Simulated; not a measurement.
# Fe2O4Tl2, PBEsol +U: a self-consistent calculation at fixed positions

Program: an electronic-structure code (development build), plane waves with its own PAW datasets. The cell is strained, with displaced atoms. It was generated, and needn't be a real material.

## Input

Lengths are in Å, energies in eV and positions fractional. Keys for the starting density, mixing and convergence are left out.

```yaml
crystal:
  lattice:
    - [5.5907, 0.128499, -0.064514]
    - [-2.684067, 4.63474, -0.099318]
    - [-0.130823, -3.26603, 4.961701]
  atoms:
    - { symbol: Fe, position: [0.381537, 0.734439, 0.114828] }
    - { symbol: Fe, position: [0.632412, 0.257338, 0.89142] }
    - { symbol: O, position: [0.524284, 0.005076, 0.475632] }
    - { symbol: O, position: [0.482297, 0.016275, 0.026375] }
    - { symbol: O, position: [0.985397, 0.478899, 0.998048] }
    - { symbol: O, position: [0.469492, 0.468883, 0.9721] }
    - { symbol: Tl, position: [0.117407, 0.212315, 0.325758] }
    - { symbol: Tl, position: [0.842809, 0.767985, 0.623935] }
kpoints:
  mp_grid: { grid: [4, 5, 4], shift: [0.0, 0.5, 0.0] }
magnetization:
  spin_polarized: true
scf:
  occupations: { method: fermi_dirac }
hamiltonian:
  pseudopotentials: { kind: paw }
  xc: pbesol
  hubbard:
    projectors: all-electron-ortho-atomic
    sites:
      - { species: Fe, l: d, u_eff: 5.59 }
      - { species: O, l: p, u_eff: 0.0 }
    v: [{ species: [Fe, O], l: [d, p], v: 0.35, r_cut: 1.911 }]
basis:
  ecutwfc: 420
```

## Result

- Free energy: -33722.2833 eV per cell, -4215.2854 eV per atom (its zero depends on the PAW datasets)
- Energy extrapolated to zero smearing: -33722.2823 eV per cell
- Valence electrons: 82
- k-points at the start of the run: 42
- Spin: collinear
- Total spin moment of the cell: about 0.0 μB

Electrons near each atom are the smooth valence density's integral over a sphere (radii in Å: Fe 1.40, O 0.95, Tl 1.40). The spheres may overlap, only waves up to 11 Å⁻¹ are summed, and the values aren't ionic charges. The spin moments are the program's own, from other spheres that don't overlap.

| Atom | Electrons | Spin moment, μB |
|---|---|---|
| Fe 1 | 18.23 | 3.10 |
| Fe 2 | 17.77 | -3.15 |
| O 3 | 5.65 | 0.04 |
| O 4 | 5.84 | 0.00 |
| O 5 | 5.86 | -0.06 |
| O 6 | 5.98 | 0.01 |
| Tl 7 | 11.10 | -0.01 |
| Tl 8 | 11.11 | 0.02 |

Long-wave Fourier components of the smooth valence density, as its integral over the cell times exp(-iG·r), in electrons:

| h k l | d, Å | Re | Im |
|---|---|---|---|
| 0 0 1 | 4.867 | 20.1 | -2.96 |
| 1 0 0 | 4.579 | -17.2 | 2.07 |
| 0 1 -1 | 4.538 | -16.3 | -1.51 |
| 1 -1 0 | 4.466 | -11.9 | 1.94 |
| 1 0 -1 | 4.159 | 1.96 | -2.82 |
| 1 -1 1 | 3.972 | -2.13 | 0.61 |
| 0 1 0 | 3.852 | 1.29 | -2.25 |
| 0 1 -2 | 2.960 | -35.4 | 1.67 |
| 1 -1 -1 | 2.871 | -33.5 | -1.15 |
| 1 0 1 | 2.863 | -34.0 | -3.13 |
| 2 -1 0 | 2.793 | 32.8 | -1.01 |
| 1 1 -1 | 2.783 | 33.9 | -1.77 |
| 1 -2 1 | 2.677 | 32.2 | -1.51 |
| 1 0 -2 | 2.562 | -5.72 | 2.92 |

This state isn't known to be the ground state.
